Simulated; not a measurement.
# NbPd3, r2SCAN: a self-consistent calculation at fixed positions

Program: an electronic-structure code (development build), plane waves with its own PAW datasets. The cell matches entry 1538101 of the Crystallography Open Database, at 1.021 times its volume per atom.

## Input

Lengths are in Å, energies in eV and positions fractional. Keys for the starting density, mixing and convergence are left out.

```yaml
crystal:
  lattice:
    - [0.0, 3.922422, 0.0]
    - [3.922422, 0.0, 0.0]
    - [1.961211, 1.961211, -3.984355]
  atoms:
    - { symbol: Nb, position: [0.0, 0.0, 0.0] }
    - { symbol: Pd, position: [0.75, 0.25, 0.5] }
    - { symbol: Pd, position: [0.25, 0.75, 0.5] }
    - { symbol: Pd, position: [0.5, 0.5, 0.0] }
kpoints:
  mp_grid: { grid: [5, 5, 5], shift: [0.0, 0.0, 0.0] }
magnetization:
  spin_polarized: false
scf:
  occupations: { method: fermi_dirac }
  lower_state_search: "off"
hamiltonian:
  pseudopotentials: { kind: paw }
  xc: r2scan
basis:
  ecutwfc: 500
```

## Result

- Free energy: -25522.6678 eV per cell, -6380.6670 eV per atom (its zero depends on the PAW datasets)
- Energy extrapolated to zero smearing: -25522.6401 eV per cell
- Valence electrons: 67
- k-points at the start of the run: 18
- Spin: not polarised

Electrons near each atom are the smooth valence density's integral over a sphere (radii in Å: Nb 1.40, Pd 1.40). The spheres may overlap, only waves up to 11 Å⁻¹ are summed, and the values aren't ionic charges.

| Atom | Electrons |
|---|---|
| Nb 1 | 11.23 |
| Pd 2 | 17.51 |
| Pd 3 | 17.51 |
| Pd 4 | 17.53 |

Long-wave Fourier components of the smooth valence density, as its integral over the cell times exp(-iG·r), in electrons:

| h k l | d, Å | Re | Im |
|---|---|---|---|
| 0 0 1 | 3.984 | -5.29 | 0.00 |
| 0 1 0 | 3.519 | -5.19 | 0.00 |
| 0 1 1 | 3.519 | -5.19 | 0.00 |
| 1 0 0 | 3.519 | -5.19 | 0.00 |
| 1 0 1 | 3.519 | -5.19 | 0.00 |
| 1 1 1 | 2.774 | -4.80 | 0.00 |
| 1 -1 0 | 2.774 | -4.80 | 0.00 |
| 1 1 0 | 2.276 | 31.0 | 0.00 |
| 1 1 2 | 2.276 | 31.0 | 0.00 |
| 1 -1 1 | 2.276 | 31.0 | 0.00 |
| 1 -1 -1 | 2.276 | 31.0 | 0.00 |
| 0 1 2 | 2.199 | -4.11 | 0.00 |
| 0 1 -1 | 2.199 | -4.11 | 0.00 |
| 1 0 2 | 2.199 | -4.11 | 0.00 |

This state isn't known to be the ground state.
